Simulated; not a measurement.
# Br2N2La2, HSE06: a self-consistent calculation at fixed positions

Program: an electronic-structure code (development build), plane waves with its own PAW datasets. The cell is a known structure type with other elements put in, then strained and with its atoms displaced. It was generated, and needn't be a real material.

## Input

Lengths are in Å, energies in eV and positions fractional. Keys for the starting density, mixing and convergence are left out.

```yaml
crystal:
  lattice:
    - [3.950975, 0.018833, 0.013222]
    - [0.018833, 3.920454, -0.002435]
    - [0.026492, -0.004879, 7.958956]
  atoms:
    - { symbol: Br, position: [0.500406, 0.993552, 0.652204] }
    - { symbol: Br, position: [0.98364, 0.504355, 0.341312] }
    - { symbol: "N", position: [0.970175, 0.973123, 0.980345] }
    - { symbol: "N", position: [0.530867, 0.437205, 0.960136] }
    - { symbol: La, position: [0.501438, 0.983775, 0.123532] }
    - { symbol: La, position: [0.01592, 0.464998, 0.840143] }
kpoints:
  mp_grid: { grid: [3, 3, 2], shift: [0, 0, 0] }
magnetization:
  spin_polarized: false
scf:
  occupations: { method: fermi_dirac }
hamiltonian:
  pseudopotentials: { kind: paw }
  xc: hse06
basis:
  ecutwfc: 420
```

## Result

The hybrid ran on the mesh above. Its free energy and density were then corrected to a 5×5×3 mesh, by adding the change that a PBE run showed between the two meshes.

- Free energy: -18852.1741 eV per cell, -3142.0290 eV per atom (its zero depends on the PAW datasets)
- Valence electrons: 46
- k-points at the start of the run: 10
- Spin: not polarised

Electrons near each atom are the smooth valence density's integral over a sphere (radii in Å: Br 1.40, N 1.02, La 1.40). The spheres may overlap, only waves up to 11 Å⁻¹ are summed, and the values aren't ionic charges.

| Atom | Electrons |
|---|---|
| Br 1 | 6.14 |
| Br 2 | 6.11 |
| N 3 | 4.92 |
| N 4 | 4.93 |
| La 5 | 8.50 |
| La 6 | 8.64 |

Long-wave Fourier components of the smooth valence density, as its integral over the cell times exp(-iG·r), in electrons:

| h k l | d, Å | Re | Im |
|---|---|---|---|
| 0 0 1 | 7.959 | 14.0 | 2.99 |
| 0 0 2 | 3.979 | 2.09 | 2.36 |
| 1 0 0 | 3.951 | -0.02 | 1.48 |
| 0 1 0 | 3.920 | 0.36 | -1.28 |
| 1 0 1 | 3.548 | -0.15 | 2.25 |
| 1 0 -1 | 3.529 | -1.19 | -0.21 |
| 0 1 -1 | 3.519 | -0.42 | 0.85 |
| 0 1 1 | 3.515 | 2.74 | -3.19 |
| 1 0 2 | 2.813 | -1.84 | 12.0 |
| 1 1 0 | 2.796 | -5.78 | 0.73 |
| 0 1 -2 | 2.795 | 0.68 | 11.7 |
| 1 0 -2 | 2.794 | -1.18 | -9.46 |
| 0 1 2 | 2.791 | 3.81 | -12.3 |
| 1 -1 0 | 2.770 | -5.64 | -0.48 |

This state isn't known to be the ground state.
